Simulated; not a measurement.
# Au2MgWCl6, PBE +U: a self-consistent calculation at fixed positions

Program: an electronic-structure code (development build), plane waves with its own PAW datasets. The cell is a known structure type with other elements put in, then strained and with its atoms displaced. It was generated, and needn't be a real material.

## Input

Lengths are in Å, energies in eV and positions fractional. Keys for the starting density, mixing and convergence are left out.

```yaml
crystal:
  lattice:
    - [0.083125, 4.809037, 4.929638]
    - [4.84474, 0.190002, 4.822762]
    - [4.926053, 4.783474, 0.108689]
  atoms:
    - { symbol: Au, position: [0.242573, 0.246007, 0.256381] }
    - { symbol: Au, position: [0.745657, 0.749942, 0.751957] }
    - { symbol: Mg, position: [0.995632, 0.001919, 0.000194] }
    - { symbol: W, position: [0.503941, 0.505861, 0.483015] }
    - { symbol: Cl, position: [0.72784, 0.262333, 0.259543] }
    - { symbol: Cl, position: [0.269429, 0.745386, 0.24828] }
    - { symbol: Cl, position: [0.26736, 0.733327, 0.743509] }
    - { symbol: Cl, position: [0.725628, 0.268894, 0.738552] }
    - { symbol: Cl, position: [0.26115, 0.26881, 0.731877] }
    - { symbol: Cl, position: [0.74171, 0.739121, 0.250827] }
kpoints:
  mp_grid: { grid: [3, 4, 3], shift: [0.5, 0.0, 0.5] }
magnetization:
  spin_polarized: true
scf:
  occupations: { method: methfessel_paxton, width: 0.0517 }
hamiltonian:
  pseudopotentials: { kind: paw }
  xc: pbe
  hubbard:
    projectors: all-electron-ortho-atomic
    sites: [{ species: W, l: d, u_eff: 1.13 }]
    double_counting: amf
basis:
  ecutwfc: 420
```

## Result

- Free energy: -45086.6532 eV per cell, -4508.6653 eV per atom (its zero depends on the PAW datasets)
- Energy extrapolated to zero smearing: -45086.6533 eV per cell
- Valence electrons: 104
- k-points at the start of the run: 19
- Spin: collinear
- Total spin moment of the cell: about 1.8 μB

Electrons near each atom are the smooth valence density's integral over a sphere (radii in Å: Au 1.40, Mg 1.40, W 1.40, Cl 1.28). The spheres may overlap, only waves up to 11 Å⁻¹ are summed, and the values aren't ionic charges. The spin moments are the program's own, from other spheres that don't overlap.

| Atom | Electrons | Spin moment, μB |
|---|---|---|
| Au 1 | 17.57 | -0.04 |
| Au 2 | 17.57 | -0.04 |
| Mg 3 | 8.87 | 0.00 |
| W 4 | 12.90 | 0.90 |
| Cl 5 | 6.33 | 0.03 |
| Cl 6 | 6.39 | 0.03 |
| Cl 7 | 6.28 | 0.02 |
| Cl 8 | 6.36 | 0.02 |
| Cl 9 | 6.30 | 0.03 |
| Cl 10 | 6.33 | 0.04 |

Eigenvalues of the Hubbard occupation matrices (spin up; spin down):

- W 4 5d: 0.36 0.38 0.72 0.77 0.87; 0.28 0.29 0.31 0.35 0.37

Long-wave Fourier components of the smooth valence density, as its integral over the cell times exp(-iG·r), in electrons:

| h k l | d, Å | Re | Im |
|---|---|---|---|
| 1 1 1 | 5.677 | -5.36 | -0.41 |
| 1 0 0 | 5.546 | -6.03 | 0.46 |
| 0 0 1 | 5.505 | -4.65 | -1.19 |
| 0 1 0 | 5.380 | -5.10 | 0.36 |
| 0 1 1 | 4.842 | -1.87 | 1.29 |
| 1 1 0 | 4.818 | -1.82 | -1.71 |
| 1 0 1 | 4.696 | -1.85 | 0.67 |
| 2 1 1 | 3.442 | 33.8 | 2.03 |
| 1 1 2 | 3.430 | 33.5 | 1.40 |
| 1 0 -1 | 3.417 | 33.5 | 0.86 |
| 1 2 1 | 3.414 | 33.6 | 0.56 |
| 1 -1 0 | 3.314 | 33.2 | 0.64 |
| 0 1 -1 | 3.289 | 32.8 | 1.22 |
| 1 2 2 | 2.950 | -0.20 | -0.85 |

This state isn't known to be the ground state.
